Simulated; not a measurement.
# Ba3Sb4Li4, r2SCAN: a self-consistent calculation at fixed positions

Program: an electronic-structure code (development build), plane waves with its own PAW datasets. The cell is a known structure type with other elements put in, at an estimated volume. It was generated, and needn't be a real material.

## Input

Lengths are in Å, energies in eV and positions fractional. Keys for the starting density, mixing and convergence are left out.

```yaml
crystal:
  lattice:
    - [0.0, 7.509795, 0.0]
    - [4.923896, 0.0, 0.0]
    - [2.461948, 3.754897, -8.188173]
  atoms:
    - { symbol: Ba, position: [0.0, 0.0, 0.0] }
    - { symbol: Ba, position: [0.6315, 0.1315, 0.737] }
    - { symbol: Ba, position: [0.3685, 0.8685, 0.263] }
    - { symbol: Sb, position: [0.67334, 0.5, 0.0] }
    - { symbol: Sb, position: [0.32666, 0.5, 0.0] }
    - { symbol: Sb, position: [0.21219, 0.21219, 0.57562] }
    - { symbol: Sb, position: [0.78781, 0.78781, 0.42438] }
    - { symbol: Li, position: [0.6221, 0.3211, 0.3578] }
    - { symbol: Li, position: [0.0201, 0.3211, 0.3578] }
    - { symbol: Li, position: [0.3779, 0.6789, 0.6422] }
    - { symbol: Li, position: [0.9799, 0.6789, 0.6422] }
kpoints:
  mp_grid: { grid: [3, 4, 3], shift: [0.0, 0.5, 0.0] }
magnetization:
  spin_polarized: false
scf:
  occupations: { method: fermi_dirac, width: 0.0102 }
  lower_state_search: "off"
hamiltonian:
  pseudopotentials: { kind: paw }
  xc: r2scan
basis:
  ecutwfc: 500
```

## Result

- Free energy: -44721.8723 eV per cell, -4065.6248 eV per atom (its zero depends on the PAW datasets)
- Energy extrapolated to zero smearing: -44721.8723 eV per cell
- Valence electrons: 102
- k-points at the start of the run: 12
- Spin: not polarised

Electrons near each atom are the smooth valence density's integral over a sphere (radii in Å: Ba 1.40, Sb 1.40, Li 1.40). The spheres may overlap, only waves up to 11 Å⁻¹ are summed, and the values aren't ionic charges.

| Atom | Electrons |
|---|---|
| Ba 1 | 7.37 |
| Ba 2 | 7.38 |
| Ba 3 | 7.38 |
| Sb 4 | 13.32 |
| Sb 5 | 13.32 |
| Sb 6 | 13.23 |
| Sb 7 | 13.23 |
| Li 8 | 2.60 |
| Li 9 | 2.60 |
| Li 10 | 2.60 |
| Li 11 | 2.60 |

Long-wave Fourier components of the smooth valence density, as its integral over the cell times exp(-iG·r), in electrons:

| h k l | d, Å | Re | Im |
|---|---|---|---|
| 0 0 1 | 8.188 | 3.12 | 0.00 |
| 1 0 0 | 6.826 | -7.45 | 0.00 |
| 1 0 1 | 6.826 | -7.45 | 0.00 |
| 0 1 0 | 4.715 | -7.66 | 0.00 |
| 0 1 1 | 4.715 | -7.66 | 0.00 |
| 1 0 2 | 4.415 | -13.9 | 0.00 |
| 1 0 -1 | 4.415 | -13.9 | 0.00 |
| 1 1 1 | 4.118 | 24.7 | 0.00 |
| 1 -1 0 | 4.118 | 24.7 | 0.00 |
| 0 0 2 | 4.094 | 28.1 | 0.00 |
| 2 0 1 | 3.755 | 16.6 | 0.00 |
| 1 -1 1 | 3.679 | -1.92 | 0.00 |
| 1 1 0 | 3.679 | -1.92 | 0.00 |
| 1 1 2 | 3.679 | -1.92 | 0.00 |

This state isn't known to be the ground state.
